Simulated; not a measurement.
# CrBr2, r2SCAN: a self-consistent calculation at fixed positions

Program: an electronic-structure code (development build), plane waves with its own PAW datasets. The system is an isolated atom, molecule or cluster in a periodic box.

## Input

Lengths are in Å, energies in eV and positions fractional. Keys for the starting density, mixing and convergence are left out.

```yaml
crystal:
  lattice:
    - [14.569688, 0.0, 0.0]
    - [0.0, 14.569688, 0.0]
    - [0.0, 0.0, 14.569688]
  atoms:
    - { symbol: Cr, position: [0.5, 0.5, 0.5], spin: 3 }
    - { symbol: Br, position: [0.5, 0.5, 0.67950231] }
    - { symbol: Br, position: [0.5, 0.5, 0.32049769] }
kpoints:
  mp_grid: { grid: [1, 1, 1], shift: [0.0, 0.0, 0.0] }
magnetization:
  spin_polarized: true
scf:
  occupations: { method: fermi_dirac }
hamiltonian:
  pseudopotentials: { kind: paw }
  xc: r2scan
basis:
  ecutwfc: 500
```

## Result

- Free energy: -8968.3802 eV per cell, -2989.4601 eV per atom (its zero depends on the PAW datasets)
- Energy extrapolated to zero smearing: -8968.3222 eV per cell
- Valence electrons: 28
- k-points at the start of the run: 1 (the crystal's symmetry wasn't imposed)
- Spin: collinear
- Total spin moment of the cell: about 4.0 μB

Electrons near each atom are the smooth valence density's integral over a sphere (radii in Å: Cr 1.40, Br 1.40). The spheres may overlap, only waves up to 11 Å⁻¹ are summed, and the values aren't ionic charges. The spin moments are the program's own, from other spheres that don't overlap.

| Atom | Electrons | Spin moment, μB |
|---|---|---|
| Cr 1 | 12.60 | 3.81 |
| Br 2 | 5.99 | -0.17 |
| Br 3 | 5.99 | -0.17 |

Long-wave Fourier components of the smooth valence density, as its integral over the cell times exp(-iG·r), in electrons:

| h k l | d, Å | Re | Im |
|---|---|---|---|
| 0 0 1 | 14.570 | -19.2 | 0.00 |
| 0 1 0 | 14.570 | -27.2 | 0.00 |
| 1 0 0 | 14.570 | -27.2 | 0.00 |
| 0 1 1 | 10.302 | 18.8 | 0.00 |
| 0 1 -1 | 10.302 | 18.8 | 0.00 |
| 1 0 1 | 10.302 | 18.8 | 0.00 |
| 1 0 -1 | 10.302 | 18.8 | 0.00 |
| 1 1 0 | 10.302 | 26.4 | 0.00 |
| 1 -1 0 | 10.302 | 26.4 | 0.00 |
| 1 1 1 | 8.412 | -18.3 | 0.00 |
| 1 1 -1 | 8.412 | -18.3 | 0.00 |
| 1 -1 1 | 8.412 | -18.3 | 0.00 |
| 1 -1 -1 | 8.412 | -18.3 | 0.00 |
| 0 0 2 | 7.285 | 4.63 | 0.00 |

This state isn't known to be the ground state.
